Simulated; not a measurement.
# RbLaTe2, a composed functional: a self-consistent calculation at fixed positions

Program: an electronic-structure code (development build), plane waves with its own PAW datasets. The cell is a known structure type with other elements put in, then strained and with its atoms displaced. It was generated, and needn't be a real material.

## Input

Lengths are in Å, energies in eV and positions fractional. Keys for the starting density, mixing and convergence are left out.

```yaml
crystal:
  lattice:
    - [2.221589, 3.866921, 0.006589]
    - [-2.289983, 3.906408, 0.012363]
    - [-2.278255, 1.336273, 8.601762]
  atoms:
    - { symbol: Rb, position: [0.538397, 0.914209, 0.518264] }
    - { symbol: La, position: [0.897766, 0.072679, 0.016759] }
    - { symbol: Te, position: [0.260347, 0.443987, 0.821039] }
    - { symbol: Te, position: [0.727432, 0.559939, 0.199196] }
kpoints:
  mp_grid: { grid: [5, 5, 2], shift: [0.5, 0.5, 0.5] }
magnetization:
  spin_polarized: false
scf:
  occupations: { method: methfessel_paxton, width: 0.0838 }
  lower_state_search: "off"
hamiltonian:
  pseudopotentials: { kind: paw }
  xc: { exchange: r2scan, correlation: pbesol }
basis:
  ecutwfc: 500
```

## Result

- Free energy: -23574.3939 eV per cell, -5893.5985 eV per atom (its zero depends on the PAW datasets)
- Energy extrapolated to zero smearing: -23574.3939 eV per cell
- Valence electrons: 52
- k-points at the start of the run: 25
- Spin: not polarised

Electrons near each atom are the smooth valence density's integral over a sphere (radii in Å: Rb 1.40, La 1.40, Te 1.40). The spheres may overlap, only waves up to 11 Å⁻¹ are summed, and the values aren't ionic charges.

| Atom | Electrons |
|---|---|
| Rb 1 | 7.47 |
| La 2 | 8.32 |
| Te 3 | 14.35 |
| Te 4 | 14.36 |

Long-wave Fourier components of the smooth valence density, as its integral over the cell times exp(-iG·r), in electrons:

| h k l | d, Å | Re | Im |
|---|---|---|---|
| 0 0 1 | 8.596 | 12.7 | -0.78 |
| 0 0 2 | 4.298 | -5.64 | -0.41 |
| 0 1 1 | 3.889 | -0.60 | -5.29 |
| 1 1 0 | 3.840 | -5.57 | -0.69 |
| 1 0 0 | 3.829 | -3.15 | 4.59 |
| 0 1 0 | 3.756 | -11.6 | 0.54 |
| 1 1 1 | 3.726 | -11.6 | 2.24 |
| 1 0 -1 | 3.708 | -12.2 | 0.87 |
| 0 1 2 | 3.364 | 27.3 | -4.14 |
| 1 1 -1 | 3.321 | 25.2 | 4.70 |
| 1 0 1 | 3.320 | 26.6 | 0.28 |
| 0 1 -1 | 3.120 | -12.8 | -4.85 |
| 1 1 2 | 3.111 | -9.51 | 0.56 |
| 1 0 -2 | 3.096 | -13.4 | 1.32 |

This state isn't known to be the ground state.
